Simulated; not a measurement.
# V2Cl2C, r2SCAN with spin-orbit coupling: a self-consistent calculation at fixed positions

Program: an electronic-structure code (development build), plane waves with its own PAW datasets. The cell is a known structure type with other elements put in, at an estimated volume. It was generated, and needn't be a real material.

## Input

Lengths are in Å, energies in eV and positions fractional. Keys for the starting density, mixing and convergence are left out.

```yaml
crystal:
  lattice:
    - [1.655828, 2.86797, 0.0]
    - [-1.655828, 2.86797, 0.0]
    - [0.0, -1.91198, 8.585957]
  atoms:
    - { symbol: V, position: [0.374, 0.374, 0.122] }
    - { symbol: V, position: [0.626, 0.626, 0.878] }
    - { symbol: Cl, position: [0.23, 0.23, 0.69] }
    - { symbol: Cl, position: [0.77, 0.77, 0.31] }
    - { symbol: C, position: [0.0, 0.0, 0.0] }
kpoints:
  mp_grid: { grid: [6, 6, 2], shift: [0.5, 0.5, 0.0] }
magnetization:
  noncollinear: true
  spin_orbit: true
scf:
  occupations: { method: fermi_dirac }
hamiltonian:
  pseudopotentials: { kind: paw_fr }
  xc: r2scan
basis:
  ecutwfc: 500
```

## Result

- Free energy: -8255.2082 eV per cell, -1651.0416 eV per atom (its zero depends on the PAW datasets)
- Energy extrapolated to zero smearing: -8255.1556 eV per cell
- Valence electrons: 44
- k-points at the start of the run: 24
- Spin: spinor wavefunctions, with every site's spin moment under 0.01 μB

Electrons near each atom are the smooth valence density's integral over a sphere (radii in Å: V 1.40, Cl 1.28, C 1.06). The spheres may overlap, only waves up to 11 Å⁻¹ are summed, and the values aren't ionic charges.

| Atom | Electrons |
|---|---|
| V 1 | 12.27 |
| V 2 | 12.27 |
| Cl 3 | 6.29 |
| Cl 4 | 6.29 |
| C 5 | 3.82 |

Long-wave Fourier components of the smooth valence density, as its integral over the cell times exp(-iG·r), in electrons:

| h k l | d, Å | Re | Im |
|---|---|---|---|
| 0 0 1 | 8.586 | 16.5 | 0.00 |
| 0 0 2 | 4.293 | -3.16 | 0.00 |
| 0 0 3 | 2.862 | -2.35 | 0.00 |
| 0 1 0 | 2.850 | -8.10 | 0.00 |
| 1 0 0 | 2.850 | -8.10 | 0.00 |
| 1 1 -1 | 2.850 | -8.10 | 0.00 |
| 0 1 -1 | 2.799 | -4.12 | 0.00 |
| 1 0 -1 | 2.799 | -4.12 | 0.00 |
| 1 1 0 | 2.799 | -4.12 | 0.00 |
| 0 1 1 | 2.620 | -7.93 | 0.00 |
| 1 0 1 | 2.620 | -7.93 | 0.00 |
| 1 1 -2 | 2.620 | -7.93 | 0.00 |
| 0 1 -2 | 2.506 | 14.6 | 0.00 |
| 1 0 -2 | 2.506 | 14.6 | 0.00 |

A later search on this cell and these settings reached a state 67 meV per atom lower, so the state above isn't the ground state.
